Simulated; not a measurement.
# Bi2I6Al2, r2SCAN: a self-consistent calculation at fixed positions

Program: an electronic-structure code (development build), plane waves with its own PAW datasets. The cell is a crystal's, with a point defect. It was generated, and needn't be a real material.

## Input

Lengths are in Å, energies in eV and positions fractional. Keys for the starting density, mixing and convergence are left out.

```yaml
crystal:
  lattice:
    - [3.709342, 6.396652, -0.081672]
    - [-3.712754, 6.398623, -0.006627]
    - [-0.061189, -4.307431, 6.209244]
  atoms:
    - { symbol: Bi, position: [0.0099, 0.987925, 0.989265] }
    - { symbol: Bi, position: [0.488635, 0.493343, 0.499592] }
    - { symbol: I, position: [0.485257, 0.411541, 0.846102] }
    - { symbol: I, position: [0.926116, 0.488586, 0.871151] }
    - { symbol: Al, position: [0.426992, 0.96663, 0.8906] }
    - { symbol: I, position: [0.44756, 0.918541, 0.384668] }
    - { symbol: I, position: [0.928431, 0.00119, 0.382994] }
    - { symbol: I, position: [0.982006, 0.449516, 0.365978] }
    - { symbol: I, position: [0.217921, 0.214116, 0.663237] }
    - { symbol: Al, position: [0.726041, 0.722725, 0.164731] }
kpoints:
  mp_grid: { grid: [3, 3, 3], shift: [0.5, 0.5, 0.0] }
magnetization:
  spin_polarized: false
scf:
  occupations: { method: methfessel_paxton, width: 0.0633 }
  lower_state_search: "off"
hamiltonian:
  pseudopotentials: { kind: paw }
  xc: r2scan
total_charge: 1
basis:
  ecutwfc: 500
```

## Result

- Free energy: -71071.6569 eV per cell, -7107.1657 eV per atom (its zero depends on the PAW datasets)
- Energy extrapolated to zero smearing: -71071.6572 eV per cell
- Valence electrons: 137
- k-points at the start of the run: 14
- Spin: not polarised

Electrons near each atom are the smooth valence density's integral over a sphere (radii in Å: Bi 1.40, I 1.40, Al 1.40). The spheres may overlap, only waves up to 11 Å⁻¹ are summed, and the values aren't ionic charges.

| Atom | Electrons |
|---|---|
| Bi 1 | 12.61 |
| Bi 2 | 12.64 |
| I 3 | 15.25 |
| I 4 | 15.19 |
| Al 5 | 1.84 |
| I 6 | 15.17 |
| I 7 | 15.23 |
| I 8 | 15.21 |
| I 9 | 15.58 |
| Al 10 | 2.27 |

Long-wave Fourier components of the smooth valence density, as its integral over the cell times exp(-iG·r), in electrons:

| h k l | d, Å | Re | Im |
|---|---|---|---|
| 0 0 1 | 6.178 | -18.2 | 4.99 |
| 0 1 0 | 6.088 | -8.58 | -17.6 |
| 1 1 -1 | 6.073 | 13.1 | 9.87 |
| 1 0 0 | 6.019 | 13.2 | -6.33 |
| 1 0 -1 | 5.337 | 0.25 | 18.9 |
| 0 1 -1 | 5.252 | -24.7 | 25.2 |
| 1 1 0 | 5.231 | -2.48 | -14.9 |
| 1 1 -2 | 3.777 | 18.9 | -0.41 |
| 0 1 1 | 3.777 | 12.7 | -18.0 |
| 1 0 1 | 3.714 | 20.4 | -0.79 |
| 1 -1 0 | 3.711 | 17.6 | -1.50 |
| 1 2 -1 | 3.699 | 17.1 | 8.99 |
| 2 1 -1 | 3.696 | -1.96 | -8.05 |
| 1 0 -2 | 3.244 | 15.5 | -5.14 |

This state isn't known to be the ground state.
